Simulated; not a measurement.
# O7Zn2V2, r2SCAN: a self-consistent calculation at fixed positions

Program: an electronic-structure code (development build), plane waves with its own PAW datasets. The cell matches entry 1537547 of the Crystallography Open Database, at 1.000 times its volume per atom.

## Input

Lengths are in Å, energies in eV and positions fractional. Keys for the starting density, mixing and convergence are left out.

```yaml
crystal:
  lattice:
    - [3.4662, 4.2197, 0.0]
    - [3.4662, -4.2197, 0.0]
    - [1.57786, 0.0, -4.77885]
  atoms:
    - { symbol: O, position: [0.4091, 0.4091, 0.795] }
    - { symbol: O, position: [0.5909, 0.5909, 0.205] }
    - { symbol: O, position: [0.367, 0.0632, 0.2915] }
    - { symbol: O, position: [0.9368, 0.633, 0.7085] }
    - { symbol: O, position: [0.633, 0.9368, 0.7085] }
    - { symbol: O, position: [0.0632, 0.367, 0.2915] }
    - { symbol: Zn, position: [0.3158, 0.6842, 0.5] }
    - { symbol: Zn, position: [0.6842, 0.3158, 0.5] }
    - { symbol: V, position: [0.2174, 0.2174, 0.0951] }
    - { symbol: V, position: [0.7826, 0.7826, 0.9049] }
    - { symbol: O, position: [0.0, 0.0, 0.0] }
kpoints:
  mp_grid: { grid: [4, 4, 4], shift: [0.5, 0.5, 0.5] }
magnetization:
  spin_polarized: false
scf:
  occupations: { method: fermi_dirac }
  lower_state_search: "off"
hamiltonian:
  pseudopotentials: { kind: paw }
  xc: r2scan
basis:
  ecutwfc: 500
```

## Result

- Free energy: -16470.7674 eV per cell, -1497.3425 eV per atom (its zero depends on the PAW datasets)
- Energy extrapolated to zero smearing: -16470.7674 eV per cell
- Valence electrons: 92
- k-points at the start of the run: 20
- Spin: not polarised

Electrons near each atom are the smooth valence density's integral over a sphere (radii in Å: O 0.95, Zn 1.40, V 1.40). The spheres may overlap, only waves up to 11 Å⁻¹ are summed, and the values aren't ionic charges.

| Atom | Electrons |
|---|---|
| O 1 | 5.82 |
| O 2 | 5.82 |
| O 3 | 5.83 |
| O 4 | 5.83 |
| O 5 | 5.83 |
| O 6 | 5.83 |
| Zn 7 | 11.18 |
| Zn 8 | 11.18 |
| V 9 | 15.62 |
| V 10 | 15.62 |
| O 11 | 5.88 |

Long-wave Fourier components of the smooth valence density, as the integral over the cell of the density times exp(-iG·r), in electrons:

| h k l | d, Å | Re | Im |
|---|---|---|---|
| 0 1 0 | 5.191 | -4.88 | 0.00 |
| 1 0 0 | 5.191 | -4.88 | 0.00 |
| 0 0 1 | 4.779 | -0.04 | 0.00 |
| 1 -1 0 | 4.220 | 15.5 | 0.00 |
| 0 1 1 | 4.050 | -3.63 | 0.00 |
| 1 0 1 | 4.050 | -3.63 | 0.00 |
| 1 1 0 | 3.291 | -6.97 | 0.00 |
| 1 1 1 | 3.224 | -39.9 | 0.00 |
| 1 -1 1 | 3.163 | 34.3 | 0.00 |
| 1 -1 -1 | 3.163 | 34.3 | 0.00 |
| 0 1 -1 | 3.149 | 26.1 | 0.00 |
| 1 0 -1 | 3.149 | 26.1 | 0.00 |
| 0 2 0 | 2.595 | -11.7 | 0.00 |
| 2 0 0 | 2.595 | -11.7 | 0.00 |

This state isn't known to be the ground state.
